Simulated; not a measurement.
# Ge4Ni2Nd2, PBE: a self-consistent calculation at fixed positions

Program: an electronic-structure code (development build), plane waves with its own PAW datasets. The cell is a known structure type with other elements put in, then strained and with its atoms displaced. It was generated, and needn't be a real material.

## Input

Lengths are in Å, energies in eV and positions fractional. Keys for the starting density, mixing and convergence are left out.

```yaml
crystal:
  lattice:
    - [4.113979, -0.049459, 0.04419]
    - [2.155469, -8.447857, 0.198443]
    - [-0.043364, 0.08691, -4.062967]
  atoms:
    - { symbol: Ge, position: [0.461707, 0.096995, 0.752982] }
    - { symbol: Ge, position: [0.524806, 0.908543, 0.273527] }
    - { symbol: Ge, position: [0.747694, 0.496471, 0.769668] }
    - { symbol: Ge, position: [0.266505, 0.492414, 0.229937] }
    - { symbol: Ni, position: [0.305076, 0.378068, 0.755267] }
    - { symbol: Ni, position: [0.699126, 0.623445, 0.268978] }
    - { symbol: Nd, position: [0.116853, 0.79859, 0.751981] }
    - { symbol: Nd, position: [0.89873, 0.222405, 0.23996] }
kpoints:
  mp_grid: { grid: [5, 2, 5], shift: [0.5, 0.5, 0.5] }
magnetization:
  spin_polarized: false
scf:
  occupations: { method: fermi_dirac }
  lower_state_search: "off"
hamiltonian:
  pseudopotentials: { kind: paw }
  xc: pbe
basis:
  ecutwfc: 420
```

## Result

- Free energy: -43523.2533 eV per cell, -5440.4067 eV per atom (its zero depends on the PAW datasets)
- Energy extrapolated to zero smearing: -43522.6681 eV per cell
- Valence electrons: 120
- k-points at the start of the run: 25
- Spin: not polarised

Electrons near each atom are the smooth valence density's integral over a sphere (radii in Å: Ge 1.40, Ni 1.38, Nd 1.40). The spheres may overlap, only waves up to 11 Å⁻¹ are summed, and the values aren't ionic charges.

| Atom | Electrons |
|---|---|
| Ge 1 | 13.10 |
| Ge 2 | 13.10 |
| Ge 3 | 13.41 |
| Ge 4 | 13.48 |
| Ni 5 | 18.29 |
| Ni 6 | 18.07 |
| Nd 7 | 11.59 |
| Nd 8 | 11.64 |

Long-wave Fourier components of the smooth valence density, as its integral over the cell times exp(-iG·r), in electrons:

| h k l | d, Å | Re | Im |
|---|---|---|---|
| 0 1 0 | 8.416 | -23.4 | -1.58 |
| 0 2 0 | 4.208 | 15.9 | 3.45 |
| 0 0 1 | 4.060 | 0.71 | 0.24 |
| 1 1 0 | 4.016 | -18.5 | -1.94 |
| 1 0 0 | 3.974 | -19.4 | -1.40 |
| 0 1 -1 | 3.718 | -19.3 | -3.88 |
| 0 1 1 | 3.598 | 13.8 | -2.31 |
| 1 2 0 | 3.354 | 9.05 | 0.34 |
| 1 -1 0 | 3.281 | 6.33 | -1.29 |
| 0 2 -1 | 2.985 | 16.1 | 0.18 |
| 1 1 -1 | 2.899 | 22.1 | 1.48 |
| 0 2 1 | 2.862 | -12.8 | 1.13 |
| 1 0 -1 | 2.854 | -16.0 | -2.18 |
| 1 0 1 | 2.826 | 19.3 | -1.86 |

This state isn't known to be the ground state.
